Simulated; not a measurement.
# Ga, r2SCAN0: a self-consistent calculation at fixed positions

Program: an electronic-structure code (development build), plane waves with its own PAW datasets. The cell is a known structure type with other elements put in, then strained and with its atoms displaced. It was generated, and needn't be a real material.

## Input

Lengths are in Å, energies in eV and positions fractional. Keys for the starting density, mixing and convergence are left out.

```yaml
crystal:
  lattice:
    - [-1.835404, 1.831784, 1.959055]
    - [1.844855, -1.851267, 1.987988]
    - [1.806332, 1.822194, -1.978538]
  atoms:
    - { symbol: Ga, position: [0.058354, 0.963945, 0.013598] }
kpoints:
  mp_grid: { grid: [4, 4, 4], shift: [0, 0, 0] }
magnetization:
  spin_polarized: false
scf:
  occupations: { method: fermi_dirac }
hamiltonian:
  pseudopotentials: { kind: paw }
  xc: r2scan0
basis:
  ecutwfc: 500
```

## Result

The hybrid ran on the mesh above. Its free energy and density were then corrected to a 7×7×7 mesh, by adding the change that an r2SCAN run showed between the two meshes.

- Free energy: -3788.5759 eV per cell, -3788.5759 eV per atom (its zero depends on the PAW datasets)
- Valence electrons: 13
- k-points at the start of the run: 36
- Spin: not polarised

Electrons near each atom are the smooth valence density's integral over a sphere (radii in Å: Ga 1.40). The spheres may overlap, only waves up to 11 Å⁻¹ are summed, and the values aren't ionic charges.

| Atom | Electrons |
|---|---|
| Ga 1 | 11.60 |

Long-wave Fourier components of the smooth valence density, as its integral over the cell times exp(-iG·r), in electrons:

| h k l | d, Å | Re | Im |
|---|---|---|---|
| 0 1 -1 | 2.695 | 8.09 | 2.61 |
| 0 1 0 | 2.687 | 8.28 | 1.91 |
| 1 0 -1 | 2.674 | 8.12 | -2.34 |
| 1 0 0 | 2.668 | 7.86 | -3.02 |
| 1 -1 0 | 2.603 | 6.89 | -4.65 |
| 0 0 1 | 2.562 | 8.19 | -0.70 |
| 1 1 -1 | 1.973 | 6.89 | -0.38 |
| 1 -1 1 | 1.827 | 5.06 | -4.08 |
| 1 -1 -1 | 1.825 | 5.68 | -3.16 |
| 0 2 -1 | 1.581 | 4.92 | 2.94 |
| 1 1 -2 | 1.566 | 5.68 | 0.17 |
| 2 0 -1 | 1.565 | 4.52 | -3.42 |
| 1 1 0 | 1.561 | 5.60 | -0.79 |
| 1 -2 1 | 1.524 | 3.41 | -4.35 |

This state isn't known to be the ground state.
